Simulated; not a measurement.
# V2Cl2O2, r2SCAN: a self-consistent calculation at fixed positions

Program: an electronic-structure code (development build), plane waves with its own PAW datasets. The cell is strained, with displaced atoms. It was generated, and needn't be a real material.

## Input

Lengths are in Å, energies in eV and positions fractional. Keys for the starting density, mixing and convergence are left out.

```yaml
crystal:
  lattice:
    - [3.885173, -0.009531, -0.011584]
    - [-0.008321, 3.402331, 0.001879]
    - [-0.02424, 0.004504, 8.118884]
  atoms:
    - { symbol: V, position: [0.008752, 0.480207, 0.130924] }
    - { symbol: V, position: [0.501797, 0.95604, 0.906905] }
    - { symbol: Cl, position: [0.037712, 0.995763, 0.339216] }
    - { symbol: Cl, position: [0.507296, 0.486489, 0.666356] }
    - { symbol: O, position: [0.003006, 0.94071, 0.964299] }
    - { symbol: O, position: [0.499607, 0.492174, 0.041754] }
kpoints:
  mp_grid: { grid: [5, 5, 3], shift: [0.0, 0.5, 0.5] }
magnetization:
  spin_polarized: false
scf:
  occupations: { method: gaussian, width: 0.052 }
  lower_state_search: "off"
hamiltonian:
  pseudopotentials: { kind: paw }
  xc: r2scan
basis:
  ecutwfc: 500
```

## Result

- Free energy: -9143.2724 eV per cell, -1523.8787 eV per atom (its zero depends on the PAW datasets)
- Energy extrapolated to zero smearing: -9143.2627 eV per cell
- Valence electrons: 52
- k-points at the start of the run: 38
- Spin: not polarised

Electrons near each atom are the smooth valence density's integral over a sphere (radii in Å: V 1.40, Cl 1.28, O 0.95). The spheres may overlap, only waves up to 11 Å⁻¹ are summed, and the values aren't ionic charges.

| Atom | Electrons |
|---|---|
| V 1 | 12.19 |
| V 2 | 12.39 |
| Cl 3 | 6.24 |
| Cl 4 | 6.17 |
| O 5 | 5.73 |
| O 6 | 5.76 |

Long-wave Fourier components of the smooth valence density, as its integral over the cell times exp(-iG·r), in electrons:

| h k l | d, Å | Re | Im |
|---|---|---|---|
| 0 0 1 | 8.119 | 22.7 | -2.21 |
| 0 0 2 | 4.059 | 7.67 | -1.03 |
| 1 0 0 | 3.885 | -0.07 | -1.41 |
| 1 0 -1 | 3.513 | 0.05 | 16.5 |
| 1 0 1 | 3.496 | -2.78 | -16.3 |
| 0 1 0 | 3.402 | -0.61 | 2.63 |
| 0 1 1 | 3.139 | -1.43 | 9.09 |
| 0 1 -1 | 3.137 | 2.82 | -3.59 |
| 1 0 -2 | 2.815 | -3.61 | 5.89 |
| 1 0 2 | 2.798 | -3.03 | -5.37 |
| 0 0 3 | 2.706 | 4.88 | 2.07 |
| 0 1 2 | 2.609 | -0.40 | 24.4 |
| 0 1 -2 | 2.606 | 7.16 | -20.2 |
| 1 -1 0 | 2.566 | -1.29 | 0.66 |

This state isn't known to be the ground state.
